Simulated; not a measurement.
# YbAg2Tb, PBE: a self-consistent calculation at fixed positions

Program: an electronic-structure code (development build), plane waves with its own PAW datasets. The cell is a known structure type with other elements put in, then strained and with its atoms displaced. It was generated, and needn't be a real material.

## Input

Lengths are in Å, energies in eV and positions fractional. Keys for the starting density, mixing and convergence are left out.

```yaml
crystal:
  lattice:
    - [0.006232, 3.463187, 3.434354]
    - [3.437724, 0.008394, 3.432192]
    - [3.45449, 3.477791, -0.008372]
  atoms:
    - { symbol: Yb, position: [0.928297, 0.061038, 0.987787] }
    - { symbol: Ag, position: [0.237652, 0.268117, 0.257675] }
    - { symbol: Ag, position: [0.733368, 0.780821, 0.768764] }
    - { symbol: Tb, position: [0.499034, 0.519966, 0.467525] }
kpoints:
  mp_grid: { grid: [5, 5, 5], shift: [0.0, 0.0, 0.0] }
magnetization:
  spin_polarized: false
scf:
  occupations: { method: fermi_dirac }
  lower_state_search: "off"
hamiltonian:
  pseudopotentials: { kind: paw }
  xc: pbe
basis:
  ecutwfc: 420
```

## Result

- Free energy: -38915.1983 eV per cell, -9728.7996 eV per atom (its zero depends on the PAW datasets)
- Energy extrapolated to zero smearing: -38914.7420 eV per cell
- Valence electrons: 81
- k-points at the start of the run: 63
- Spin: not polarised

Electrons near each atom are the smooth valence density's integral over a sphere (radii in Å: Yb 1.40, Ag 1.40, Tb 1.40). The spheres may overlap, only waves up to 11 Å⁻¹ are summed, and the values aren't ionic charges.

| Atom | Electrons |
|---|---|
| Yb 1 | 22.23 |
| Ag 2 | 18.28 |
| Ag 3 | 18.28 |
| Tb 4 | 17.04 |

Long-wave Fourier components of the smooth valence density, as its integral over the cell times exp(-iG·r), in electrons:

| h k l | d, Å | Re | Im |
|---|---|---|---|
| 0 0 1 | 3.998 | 6.21 | -1.48 |
| 1 1 1 | 3.985 | 2.98 | 1.79 |
| 1 0 0 | 3.975 | 2.64 | 8.11 |
| 0 1 0 | 3.972 | 4.85 | -5.51 |
| 1 0 1 | 3.466 | 0.20 | 11.4 |
| 0 1 1 | 3.443 | 2.86 | 2.15 |
| 1 1 0 | 3.437 | 2.81 | 1.39 |
| 1 1 2 | 2.451 | 43.8 | 1.13 |
| 0 1 -1 | 2.443 | 43.0 | -11.0 |
| 2 1 1 | 2.439 | 42.5 | 7.70 |
| 1 0 -1 | 2.436 | 43.5 | 6.92 |
| 1 -1 0 | 2.435 | 39.5 | 16.9 |
| 1 2 1 | 2.429 | 43.4 | -9.92 |
| 1 0 2 | 2.093 | 1.78 | 3.87 |

This state isn't known to be the ground state.
